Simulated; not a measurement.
# Ge4Rh4Lu4, a composed functional +U: a self-consistent calculation at fixed positions

Program: an electronic-structure code (development build), plane waves with its own PAW datasets. The cell is a slab in vacuum. It was generated, and needn't be a real material.

## Input

Lengths are in Å, energies in eV and positions fractional. Keys for the starting density, mixing and convergence are left out.

```yaml
crystal:
  lattice:
    - [4.375693, 0.0, 0.0]
    - [0.389344, 7.467153, 0.0]
    - [0.0, 0.0, 14.564121]
  atoms:
    - { symbol: Ge, position: [0.26271, 0.600676, 0.01422] }
    - { symbol: Ge, position: [0.715712, 0.078186, 0.442229] }
    - { symbol: Ge, position: [0.225424, 0.840656, 0.238239] }
    - { symbol: Ge, position: [0.700195, 0.348705, 0.195212] }
    - { symbol: Rh, position: [0.231867, 0.554885, 0.190307] }
    - { symbol: Rh, position: [0.715695, 0.03912, 0.253443] }
    - { symbol: Rh, position: [0.21329, 0.910543, 0.410571] }
    - { symbol: Rh, position: [0.7791, 0.440654, 0.037907] }
    - { symbol: Lu, position: [0.264792, 0.303613, 0.340822] }
    - { symbol: Lu, position: [0.767766, 0.802625, 0.104464] }
    - { symbol: Lu, position: [0.264308, 0.180279, 0.117352] }
    - { symbol: Lu, position: [0.737046, 0.683274, 0.31878] }
kpoints:
  mp_grid: { grid: [4, 3, 1], shift: [0.5, 0.0, 0.0] }
magnetization:
  spin_polarized: false
scf:
  occupations: { method: fermi_dirac }
  lower_state_search: "off"
hamiltonian:
  pseudopotentials: { kind: paw }
  xc: { exchange: { rpbe: 0.15, b88: 0.85 }, correlation: pbe }
  hubbard:
    projectors: all-electron-ortho-atomic
    sites: [{ species: Rh, l: d, u_eff: 3.9 }]
basis:
  ecutwfc: 420
```

## Result

- Free energy: -101940.2736 eV per cell, -8495.0228 eV per atom (its zero depends on the PAW datasets)
- Energy extrapolated to zero smearing: -101940.1114 eV per cell
- Valence electrons: 224
- k-points at the start of the run: 6
- Spin: not polarised

Electrons near each atom are the smooth valence density's integral over a sphere (radii in Å: Ge 1.40, Rh 1.40, Lu 1.40). The spheres may overlap, only waves up to 11 Å⁻¹ are summed, and the values aren't ionic charges.

| Atom | Electrons |
|---|---|
| Ge 1 | 12.91 |
| Ge 2 | 12.77 |
| Ge 3 | 13.46 |
| Ge 4 | 13.36 |
| Rh 5 | 16.66 |
| Rh 6 | 16.49 |
| Rh 7 | 16.27 |
| Rh 8 | 16.39 |
| Lu 9 | 22.77 |
| Lu 10 | 22.90 |
| Lu 11 | 22.86 |
| Lu 12 | 22.91 |

Eigenvalues of the Hubbard occupation matrices (for one spin):

- Rh 5 4d: 0.81 0.84 0.87 0.88 0.89
- Rh 6 4d: 0.82 0.84 0.87 0.87 0.88
- Rh 7 4d: 0.80 0.82 0.88 0.89 0.93
- Rh 8 4d: 0.80 0.84 0.88 0.89 0.91

Long-wave Fourier components of the smooth valence density, as the integral over the cell of the density times exp(-iG·r), in electrons:

| h k l | d, Å | Re | Im |
|---|---|---|---|
| 0 0 1 | 14.564 | 28.3 | -152 |
| 0 1 0 | 7.467 | -0.19 | 6.36 |
| 0 0 2 | 7.282 | -23.5 | -13.8 |
| 0 1 1 | 6.645 | -29.0 | 0.35 |
| 0 1 -1 | 6.645 | -36.5 | 8.96 |
| 0 1 2 | 5.213 | -3.99 | 8.69 |
| 0 1 -2 | 5.213 | -0.44 | -12.8 |
| 0 0 3 | 4.855 | 13.7 | -32.3 |
| 1 0 0 | 4.370 | -4.02 | -0.72 |
| 1 0 1 | 4.185 | 1.72 | 8.01 |
| 1 0 -1 | 4.185 | 3.97 | -1.28 |
| 0 1 3 | 4.070 | -33.9 | -3.49 |
| 0 1 -3 | 4.070 | -19.9 | 23.4 |
| 1 1 0 | 3.860 | -24.8 | 15.1 |

This state isn't known to be the ground state.
